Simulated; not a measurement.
# Al8I4O4, r2SCAN: a self-consistent calculation at fixed positions

Program: an electronic-structure code (development build), plane waves with its own PAW datasets. The cell is a known structure type with other elements put in, then strained and with its atoms displaced. It was generated, and needn't be a real material.

## Input

Lengths are in Å, energies in eV and positions fractional. Keys for the starting density, mixing and convergence are left out.

```yaml
crystal:
  lattice:
    - [-0.116256, 6.486507, -0.056199]
    - [8.103148, -3.389827, 0.115123]
    - [1.167763, 0.030383, -6.065321]
  atoms:
    - { symbol: Al, position: [0.75548, 0.840719, 0.780029] }
    - { symbol: Al, position: [0.913059, 0.160335, 0.729826] }
    - { symbol: Al, position: [0.24554, 0.150402, 0.212864] }
    - { symbol: Al, position: [0.098022, 0.853013, 0.254754] }
    - { symbol: Al, position: [0.304137, 0.461671, 0.793418] }
    - { symbol: Al, position: [0.849005, 0.524322, 0.697132] }
    - { symbol: Al, position: [0.693845, 0.514554, 0.213437] }
    - { symbol: Al, position: [0.15413, 0.475652, 0.279014] }
    - { symbol: I, position: [0.44517, 0.225279, 0.661977] }
    - { symbol: I, position: [0.24262, 0.747967, 0.827114] }
    - { symbol: I, position: [0.583813, 0.754824, 0.316845] }
    - { symbol: I, position: [0.794758, 0.21954, 0.174016] }
    - { symbol: O, position: [0.663012, 0.628589, 0.856501] }
    - { symbol: O, position: [0.101446, 0.414831, 0.661055] }
    - { symbol: O, position: [0.351669, 0.405782, 0.188511] }
    - { symbol: O, position: [0.920196, 0.59932, 0.335619] }
kpoints:
  mp_grid: { grid: [3, 3, 3], shift: [0.5, 0.5, 0.0] }
magnetization:
  spin_polarized: false
scf:
  occupations: { method: fermi_dirac }
  lower_state_search: "off"
hamiltonian:
  pseudopotentials: { kind: paw }
  xc: r2scan
basis:
  ecutwfc: 500
```

## Result

- Free energy: -36706.2854 eV per cell, -2294.1428 eV per atom (its zero depends on the PAW datasets)
- Energy extrapolated to zero smearing: -36706.1739 eV per cell
- Valence electrons: 116
- k-points at the start of the run: 14
- Spin: not polarised

Electrons near each atom are the smooth valence density's integral over a sphere (radii in Å: Al 1.40, I 1.40, O 0.95). The spheres may overlap, only waves up to 11 Å⁻¹ are summed, and the values aren't ionic charges.

| Atom | Electrons |
|---|---|
| Al 1 | 2.67 |
| Al 2 | 1.95 |
| Al 3 | 2.01 |
| Al 4 | 2.01 |
| Al 5 | 3.60 |
| Al 6 | 2.01 |
| Al 7 | 3.17 |
| Al 8 | 2.55 |
| I 9 | 15.10 |
| I 10 | 15.16 |
| I 11 | 15.18 |
| I 12 | 15.11 |
| O 13 | 5.78 |
| O 14 | 5.92 |
| O 15 | 5.79 |
| O 16 | 5.86 |

Long-wave Fourier components of the smooth valence density, as its integral over the cell times exp(-iG·r), in electrons:

| h k l | d, Å | Re | Im |
|---|---|---|---|
| 0 1 0 | 7.912 | -16.3 | 1.45 |
| 1 -1 0 | 6.082 | -8.14 | 5.19 |
| 0 0 1 | 6.077 | 0.20 | -1.88 |
| 1 0 0 | 5.919 | -14.1 | 1.30 |
| 0 1 1 | 5.299 | 0.02 | 2.74 |
| 0 1 -1 | 4.450 | 1.40 | 2.84 |
| 1 0 1 | 4.426 | 30.6 | -1.75 |
| 1 -1 -1 | 4.417 | -24.1 | 9.42 |
| 1 -1 1 | 4.189 | 10.4 | -0.69 |
| 1 -2 0 | 4.171 | 4.82 | -4.28 |
| 1 0 -1 | 4.076 | -20.5 | 2.79 |
| 1 1 0 | 4.016 | 0.41 | 1.02 |
| 0 2 0 | 3.956 | -39.1 | -8.34 |
| 1 -2 -1 | 3.670 | -4.24 | -5.94 |

This state isn't known to be the ground state.
